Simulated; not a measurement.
# Mn4Cs4S8, PBE: a self-consistent calculation at fixed positions

Program: an electronic-structure code (development build), plane waves with its own PAW datasets. The cell is a known structure type with other elements put in, at an estimated volume. It was generated, and needn't be a real material.

## Input

Lengths are in Å, energies in eV and positions fractional. Keys for the starting density, mixing and convergence are left out.

```yaml
crystal:
  lattice:
    - [7.36556749, 0.0, 0.0]
    - [0.0, 12.11431668, 0.0]
    - [2.28787723, 0.0, -5.38989385]
  atoms:
    - { symbol: Mn, position: [0.0, 0.9967, 0.75], spin: 4.5 }
    - { symbol: Mn, position: [0.5, 0.4967, 0.75], spin: 4.5 }
    - { symbol: Mn, position: [0.0, 0.0033, 0.25], spin: 4.5 }
    - { symbol: Mn, position: [0.5, 0.5033, 0.25], spin: 4.5 }
    - { symbol: Cs, position: [0.0, 0.3547, 0.75] }
    - { symbol: Cs, position: [0.5, 0.8547, 0.75] }
    - { symbol: Cs, position: [0.0, 0.6453, 0.25] }
    - { symbol: Cs, position: [0.5, 0.1453, 0.25] }
    - { symbol: S, position: [0.18, 0.1, 0.908] }
    - { symbol: S, position: [0.68, 0.6, 0.908] }
    - { symbol: S, position: [0.32, 0.6, 0.592] }
    - { symbol: S, position: [0.82, 0.1, 0.592] }
    - { symbol: S, position: [0.32, 0.4, 0.092] }
    - { symbol: S, position: [0.82, 0.9, 0.092] }
    - { symbol: S, position: [0.18, 0.9, 0.408] }
    - { symbol: S, position: [0.68, 0.4, 0.408] }
kpoints:
  mp_grid: { grid: [3, 2, 4], shift: [0.0, 0.5, 0.5] }
magnetization:
  spin_polarized: true
scf:
  occupations: { method: fermi_dirac }
hamiltonian:
  pseudopotentials: { kind: paw }
  xc: pbe
basis:
  ecutwfc: 420
```

## Result

- Free energy: -45510.0728 eV per cell, -2844.3796 eV per atom (its zero depends on the PAW datasets)
- Energy extrapolated to zero smearing: -45509.8690 eV per cell
- Valence electrons: 144
- k-points at the start of the run: 12 (the crystal's symmetry wasn't imposed)
- Spin: collinear
- Total spin moment of the cell: about 0.0 μB

Electrons near each atom are the smooth valence density's integral over a sphere (radii in Å: Mn 1.40, Cs 1.40, S 1.32). The spheres may overlap, only waves up to 11 Å⁻¹ are summed, and the values aren't ionic charges. The spin moments are the program's own, from other spheres that don't overlap.

| Atom | Electrons | Spin moment, μB |
|---|---|---|
| Mn 1 | 14.71 | -2.74 |
| Mn 2 | 14.71 | 2.74 |
| Mn 3 | 14.71 | 2.74 |
| Mn 4 | 14.71 | -2.74 |
| Cs 5 | 6.69 | 0.00 |
| Cs 6 | 6.69 | 0.00 |
| Cs 7 | 6.69 | 0.00 |
| Cs 8 | 6.69 | 0.00 |
| S 9 | 5.37 | 0.00 |
| S 10 | 5.37 | 0.00 |
| S 11 | 5.37 | 0.00 |
| S 12 | 5.37 | 0.00 |
| S 13 | 5.37 | 0.00 |
| S 14 | 5.37 | 0.00 |
| S 15 | 5.37 | 0.00 |
| S 16 | 5.37 | 0.00 |

Long-wave Fourier components of the smooth valence density, as its integral over the cell times exp(-iG·r), in electrons:

| h k l | d, Å | Re | Im |
|---|---|---|---|
| 0 2 0 | 6.057 | 59.5 | 0.00 |
| 1 1 0 | 5.917 | 51.2 | 0.00 |
| 1 -1 0 | 5.917 | 51.2 | 0.00 |
| 1 1 1 | 4.903 | 5.74 | 0.00 |
| 1 -1 1 | 4.903 | -5.74 | 0.00 |
| 0 2 1 | 4.027 | -4.06 | 0.00 |
| 0 2 -1 | 4.027 | 4.06 | 0.00 |
| 1 3 0 | 3.469 | 55.2 | 0.00 |
| 1 -3 0 | 3.469 | 55.2 | 0.00 |
| 1 1 -1 | 3.443 | -26.4 | 0.00 |
| 1 -1 -1 | 3.443 | 26.4 | 0.00 |
| 2 0 0 | 3.390 | 43.0 | 0.00 |
| 1 3 1 | 3.225 | -9.03 | 0.00 |
| 1 -3 1 | 3.225 | 9.03 | 0.00 |

This state isn't known to be the ground state.
